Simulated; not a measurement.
# B8Os6Sc2, r2SCAN: a self-consistent calculation at fixed positions

Program: an electronic-structure code (development build), plane waves with its own PAW datasets. The cell is strained, with displaced atoms. It was generated, and needn't be a real material.

## Input

Lengths are in Å, energies in eV and positions fractional. Keys for the starting density, mixing and convergence are left out.

```yaml
crystal:
  lattice:
    - [2.996847, 0.016146, 0.009841]
    - [1.466143, -5.968894, 0.018075]
    - [-0.032751, 0.021898, -10.026356]
  atoms:
    - { symbol: B, position: [0.638488, 0.721626, 0.760363] }
    - { symbol: B, position: [0.369116, 0.287524, 0.25288] }
    - { symbol: Os, position: [0.213624, 0.589512, 0.391803] }
    - { symbol: Os, position: [0.81086, 0.404838, 0.886357] }
    - { symbol: Os, position: [0.806876, 0.400352, 0.609654] }
    - { symbol: Os, position: [0.185461, 0.584201, 0.10567] }
    - { symbol: B, position: [0.342089, 0.276966, 0.752883] }
    - { symbol: B, position: [0.625818, 0.743364, 0.244816] }
    - { symbol: Sc, position: [0.448721, 0.007765, 0.000401] }
    - { symbol: Sc, position: [0.508098, 0.000841, 0.512191] }
    - { symbol: B, position: [0.105609, 0.702, 0.885294] }
    - { symbol: B, position: [0.887366, 0.311926, 0.391677] }
    - { symbol: B, position: [0.831, 0.313773, 0.110865] }
    - { symbol: B, position: [0.158131, 0.696334, 0.609846] }
    - { symbol: Os, position: [0.028481, 0.963321, 0.746037] }
    - { symbol: Os, position: [0.973888, 0.020096, 0.237106] }
kpoints:
  mp_grid: { grid: [6, 3, 2], shift: [0.5, 0.5, 0.0] }
magnetization:
  spin_polarized: false
scf:
  occupations: { method: fermi_dirac }
  lower_state_search: "off"
hamiltonian:
  pseudopotentials: { kind: paw }
  xc: r2scan
basis:
  ecutwfc: 500
```

## Result

- Free energy: -73925.9403 eV per cell, -4620.3713 eV per atom (its zero depends on the PAW datasets)
- Energy extrapolated to zero smearing: -73925.9071 eV per cell
- Valence electrons: 142
- k-points at the start of the run: 18
- Spin: not polarised

Electrons near each atom are the smooth valence density's integral over a sphere (radii in Å: B 1.15, Os 1.40, Sc 1.40). The spheres may overlap, only waves up to 11 Å⁻¹ are summed, and the values aren't ionic charges.

| Atom | Electrons |
|---|---|
| B 1 | 3.32 |
| B 2 | 3.13 |
| Os 3 | 15.12 |
| Os 4 | 15.24 |
| Os 5 | 15.16 |
| Os 6 | 15.17 |
| B 7 | 3.22 |
| B 8 | 3.10 |
| Sc 9 | 9.70 |
| Sc 10 | 9.66 |
| B 11 | 3.16 |
| B 12 | 3.03 |
| B 13 | 3.13 |
| B 14 | 3.07 |
| Os 15 | 15.52 |
| Os 16 | 15.31 |

Long-wave Fourier components of the smooth valence density, as its integral over the cell times exp(-iG·r), in electrons:

| h k l | d, Å | Re | Im |
|---|---|---|---|
| 0 0 1 | 10.026 | 0.98 | 1.57 |
| 0 1 0 | 5.977 | -5.26 | -0.43 |
| 0 1 -1 | 5.144 | -7.51 | -0.82 |
| 0 1 1 | 5.124 | 8.54 | 0.30 |
| 0 0 2 | 5.013 | -5.54 | -3.63 |
| 0 1 -2 | 3.849 | -12.7 | 2.43 |
| 0 1 2 | 3.833 | -14.1 | -4.97 |
| 0 0 3 | 3.342 | -2.40 | 0.32 |
| 0 2 0 | 2.988 | 34.8 | 2.93 |
| 0 1 -3 | 2.922 | -16.8 | -2.51 |
| 1 0 0 | 2.914 | 17.6 | -2.06 |
| 0 1 3 | 2.912 | 14.9 | 3.04 |
| 1 1 0 | 2.899 | 12.9 | -0.58 |
| 0 2 -1 | 2.867 | 24.7 | 0.65 |

This state isn't known to be the ground state.
